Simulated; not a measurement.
# Mo2Se4, r2SCAN: a self-consistent calculation at fixed positions

Program: an electronic-structure code (development build), plane waves with its own PAW datasets. The cell is a known structure type with other elements put in, at an estimated volume. It was generated, and needn't be a real material.

## Input

Lengths are in Å, energies in eV and positions fractional. Keys for the starting density, mixing and convergence are left out.

```yaml
crystal:
  lattice:
    - [-3.042074, 3.042074, 2.602276]
    - [3.042074, -3.042074, 2.602276]
    - [3.042074, 3.042074, -2.602276]
  atoms:
    - { symbol: Mo, position: [0.25, 0.25, 0.0] }
    - { symbol: Mo, position: [0.75, 0.75, 0.0] }
    - { symbol: Se, position: [0.6529, 0.1529, 0.8058] }
    - { symbol: Se, position: [0.1529, 0.3471, 0.5] }
    - { symbol: Se, position: [0.3471, 0.8471, 0.1942] }
    - { symbol: Se, position: [0.8471, 0.6529, 0.5] }
kpoints:
  mp_grid: { grid: [5, 5, 4], shift: [0.0, 0.0, 0.5] }
magnetization:
  spin_polarized: false
scf:
  occupations: { method: fermi_dirac, width: 0.0207 }
  lower_state_search: "off"
hamiltonian:
  pseudopotentials: { kind: paw }
  xc: r2scan
basis:
  ecutwfc: 500
```

## Result

- Free energy: -31846.1783 eV per cell, -5307.6964 eV per atom (its zero depends on the PAW datasets)
- Energy extrapolated to zero smearing: -31846.1744 eV per cell
- Valence electrons: 92
- k-points at the start of the run: 30
- Spin: not polarised

Electrons near each atom are the smooth valence density's integral over a sphere (radii in Å: Mo 1.40, Se 1.40). The spheres may overlap, only waves up to 11 Å⁻¹ are summed, and the values aren't ionic charges.

| Atom | Electrons |
|---|---|
| Mo 1 | 12.95 |
| Mo 2 | 12.95 |
| Se 3 | 15.28 |
| Se 4 | 15.28 |
| Se 5 | 15.28 |
| Se 6 | 15.28 |

Long-wave Fourier components of the smooth valence density, as the integral over the cell of the density times exp(-iG·r), in electrons:

| h k l | d, Å | Re | Im |
|---|---|---|---|
| 0 0 1 | 4.302 | 3.44 | 0.00 |
| 1 -1 0 | 4.302 | 3.42 | 0.00 |
| 1 -1 1 | 3.042 | 0.65 | 0.00 |
| 1 -1 -1 | 3.042 | 0.65 | 0.00 |
| 1 1 -1 | 2.602 | 26.2 | 0.00 |
| 0 1 1 | 2.411 | 28.6 | 0.00 |
| 0 1 -2 | 2.411 | -28.6 | 0.00 |
| 1 0 1 | 2.411 | -28.6 | 0.00 |
| 1 0 -2 | 2.411 | 28.6 | 0.00 |
| 1 -2 0 | 2.411 | -28.6 | 0.00 |
| 1 -2 1 | 2.411 | 28.6 | 0.00 |
| 2 -1 0 | 2.411 | 28.6 | 0.00 |
| 2 -1 -1 | 2.411 | -28.6 | 0.00 |
| 0 2 -1 | 2.227 | -21.7 | 0.00 |

This state isn't known to be the ground state.
